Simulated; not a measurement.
# YH3, r2SCAN: a self-consistent calculation at fixed positions

Program: an electronic-structure code (development build), plane waves with its own PAW datasets. The system is an isolated atom, molecule or cluster in a periodic box.

## Input

Lengths are in Å, energies in eV and positions fractional. Keys for the starting density, mixing and convergence are left out.

```yaml
crystal:
  lattice:
    - [15.774072, 0.0, 0.0]
    - [0.0, 15.254162, 0.0]
    - [0.0, 0.0, 12.223444]
  atoms:
    - { symbol: "Y", position: [0.499435806, 0.465961812, 0.504092007] }
    - { symbol: H, position: [0.496455944, 0.614938925, 0.519465726] }
    - { symbol: H, position: [0.372369533, 0.385061075, 0.504354123] }
    - { symbol: H, position: [0.627630467, 0.394020502, 0.480534274] }
kpoints:
  mp_grid: { grid: [1, 1, 1], shift: [0.0, 0.0, 0.0] }
magnetization:
  spin_polarized: false
scf:
  occupations: { method: fermi_dirac }
  lower_state_search: "off"
hamiltonian:
  pseudopotentials: { kind: paw }
  xc: r2scan
basis:
  ecutwfc: 500
```

## Result

- Free energy: -3904.2068 eV per cell, -976.0517 eV per atom (its zero depends on the PAW datasets)
- Energy extrapolated to zero smearing: -3904.2068 eV per cell
- Valence electrons: 14
- k-points at the start of the run: 1
- Spin: not polarised

Electrons near each atom are the smooth valence density's integral over a sphere (radii in Å: Y 1.40, H 0.66). The spheres may overlap, only waves up to 11 Å⁻¹ are summed, and the values aren't ionic charges.

| Atom | Electrons |
|---|---|
| Y 1 | 8.54 |
| H 2 | 0.59 |
| H 3 | 0.58 |
| H 4 | 0.58 |

Long-wave Fourier components of the smooth valence density, as its integral over the cell times exp(-iG·r), in electrons:

| h k l | d, Å | Re | Im |
|---|---|---|---|
| 1 0 0 | 15.774 | -12.8 | -0.07 |
| 0 1 0 | 15.254 | -12.4 | -2.86 |
| 0 0 1 | 12.223 | -13.4 | 0.27 |
| 1 1 0 | 10.966 | 11.4 | 2.29 |
| 1 -1 0 | 10.966 | 11.5 | -2.25 |
| 1 0 1 | 9.662 | 12.4 | -0.23 |
| 1 0 -1 | 9.662 | 12.1 | 0.37 |
| 0 1 1 | 9.539 | 11.8 | 2.50 |
| 0 1 -1 | 9.539 | 12.1 | 3.00 |
| 1 1 1 | 8.162 | -11.0 | -2.03 |
| 1 1 -1 | 8.162 | -11.0 | -2.40 |
| 1 -1 1 | 8.162 | -11.3 | 2.52 |
| 1 -1 -1 | 8.162 | -10.8 | 1.81 |
| 2 0 0 | 7.887 | 9.92 | 0.12 |

This state isn't known to be the ground state.
